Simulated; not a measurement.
# Ru2O6Ca2, PBE +U: a self-consistent calculation at fixed positions

Program: an electronic-structure code (development build), plane waves with its own PAW datasets. The cell is a known structure type with other elements put in, at an estimated volume. It was generated, and needn't be a real material.

## Input

Lengths are in Å, energies in eV and positions fractional. Keys for the starting density, mixing and convergence are left out.

```yaml
crystal:
  lattice:
    - [0.0, 3.97334726, 3.97334726]
    - [3.97334726, 0.0, 3.97334726]
    - [3.97334726, 3.97334726, 0.0]
  symmetry: { detect: false, time_reversal: true }
  atoms:
    - { symbol: Ru, position: [0.0, 0.0, 0.0], spin: 4.0 }
    - { symbol: Ru, position: [0.5, 0.5, 0.5], spin: 4.0 }
    - { symbol: O, position: [0.75, 0.25, 0.25] }
    - { symbol: O, position: [0.25, 0.75, 0.75] }
    - { symbol: O, position: [0.25, 0.75, 0.25] }
    - { symbol: O, position: [0.75, 0.25, 0.75] }
    - { symbol: O, position: [0.25, 0.25, 0.75] }
    - { symbol: O, position: [0.75, 0.75, 0.25] }
    - { symbol: Ca, position: [0.25, 0.25, 0.25] }
    - { symbol: Ca, position: [0.75, 0.75, 0.75] }
kpoints:
  mp_grid: { grid: [4, 4, 4], shift: [0.0, 0.0, 0.0] }
magnetization:
  spin_polarized: true
scf:
  occupations: { method: fermi_dirac }
hamiltonian:
  pseudopotentials: { kind: paw }
  xc: pbe
  hubbard:
    projectors: all-electron-ortho-atomic
    sites: [{ species: Ru, l: d, u_eff: 3.25 }]
basis:
  ecutwfc: 420
```

## Result

- Free energy: -18791.9132 eV per cell, -1879.1913 eV per atom (its zero depends on the PAW datasets)
- Energy extrapolated to zero smearing: -18791.8773 eV per cell
- Valence electrons: 88
- k-points at the start of the run: 36
- Spin: collinear
- Total spin moment of the cell: about 4.0 μB

Electrons near each atom are the smooth valence density's integral over a sphere (radii in Å: Ru 1.40, O 0.95, Ca 1.40). The spheres may overlap, only waves up to 11 Å⁻¹ are summed, and the values aren't ionic charges. The spin moments are the program's own, from other spheres that don't overlap.

| Atom | Electrons | Spin moment, μB |
|---|---|---|
| Ru 1 | 15.69 | 1.07 |
| Ru 2 | 15.69 | 1.06 |
| O 3 | 5.69 | 0.18 |
| O 4 | 5.69 | 0.18 |
| O 5 | 5.69 | 0.18 |
| O 6 | 5.69 | 0.18 |
| O 7 | 5.69 | 0.18 |
| O 8 | 5.69 | 0.18 |
| Ca 9 | 8.28 | 0.01 |
| Ca 10 | 8.28 | 0.01 |

Long-wave Fourier components of the smooth valence density, as the integral over the cell of the density times exp(-iG·r), in electrons:

| h k l | d, Å | Re | Im |
|---|---|---|---|
| 0 1 1 | 3.973 | 19.8 | 0.00 |
| 1 0 1 | 3.973 | 19.8 | 0.00 |
| 1 1 0 | 3.973 | 19.8 | 0.00 |
| 0 1 -1 | 2.810 | 19.7 | 0.00 |
| 1 0 -1 | 2.810 | 19.7 | 0.00 |
| 1 1 2 | 2.810 | 19.7 | 0.00 |
| 1 2 1 | 2.810 | 19.7 | 0.00 |
| 1 -1 0 | 2.810 | 19.7 | 0.00 |
| 2 1 1 | 2.810 | 19.7 | 0.00 |
| 1 0 2 | 2.396 | -0.03 | 0.00 |
| 1 1 -1 | 2.396 | 0.04 | 0.00 |
| 1 2 0 | 2.396 | 0.04 | 0.00 |
| 1 -1 1 | 2.396 | -0.02 | 0.00 |
| 2 0 1 | 2.396 | -0.02 | 0.00 |

This state isn't known to be the ground state.
